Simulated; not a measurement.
# CdSi, HSE06: a self-consistent calculation at fixed positions

Program: an electronic-structure code (development build), plane waves with its own PAW datasets. The cell is a known structure type with other elements put in, then strained and with its atoms displaced. It was generated, and needn't be a real material.

## Input

Lengths are in Å, energies in eV and positions fractional. Keys for the starting density, mixing and convergence are left out.

```yaml
crystal:
  lattice:
    - [3.465792, -0.042926, -0.041392]
    - [-0.042926, 3.29256, -0.01524]
    - [-0.041392, -0.01524, 3.417894]
  atoms:
    - { symbol: Cd, position: [0.976179, 0.927644, 0.023446] }
    - { symbol: Si, position: [0.558453, 0.575545, 0.53783] }
kpoints:
  mp_grid: { grid: [3, 3, 3], shift: [0, 0, 0] }
magnetization:
  spin_polarized: false
scf:
  occupations: { method: fermi_dirac }
hamiltonian:
  pseudopotentials: { kind: paw }
  xc: hse06
basis:
  ecutwfc: 420
```

## Result

The hybrid ran on the mesh above. Its free energy and density were then corrected to a 5×6×5 mesh, by adding the change that a PBE run showed between the two meshes.

- Free energy: -8892.8878 eV per cell, -4446.4439 eV per atom (its zero depends on the PAW datasets)
- Valence electrons: 24
- k-points at the start of the run: 14
- Spin: not polarised

Electrons near each atom are the smooth valence density's integral over a sphere (radii in Å: Cd 1.40, Si 1.40). The spheres may overlap, only waves up to 11 Å⁻¹ are summed, and the values aren't ionic charges.

| Atom | Electrons |
|---|---|
| Cd 1 | 18.87 |
| Si 2 | 3.12 |

Long-wave Fourier components of the smooth valence density, as its integral over the cell times exp(-iG·r), in electrons:

| h k l | d, Å | Re | Im |
|---|---|---|---|
| 1 0 0 | 3.464 | 13.1 | 2.75 |
| 0 0 1 | 3.417 | 13.0 | -1.79 |
| 0 1 0 | 3.292 | 11.6 | 6.90 |
| 1 0 -1 | 2.463 | 11.4 | 3.33 |
| 1 -1 0 | 2.417 | 11.2 | -3.37 |
| 1 0 1 | 2.404 | 11.5 | -0.15 |
| 0 1 -1 | 2.382 | 9.53 | 6.26 |
| 0 1 1 | 2.359 | 10.8 | 3.17 |
| 1 1 0 | 2.356 | 9.27 | 6.09 |
| 1 -1 -1 | 1.983 | 9.02 | -1.44 |
| 1 -1 1 | 1.964 | 8.14 | -3.94 |
| 1 1 -1 | 1.961 | 6.60 | 6.14 |
| 1 1 1 | 1.919 | 7.90 | 3.81 |
| 2 0 0 | 1.732 | 7.12 | 2.30 |

This state isn't known to be the ground state.
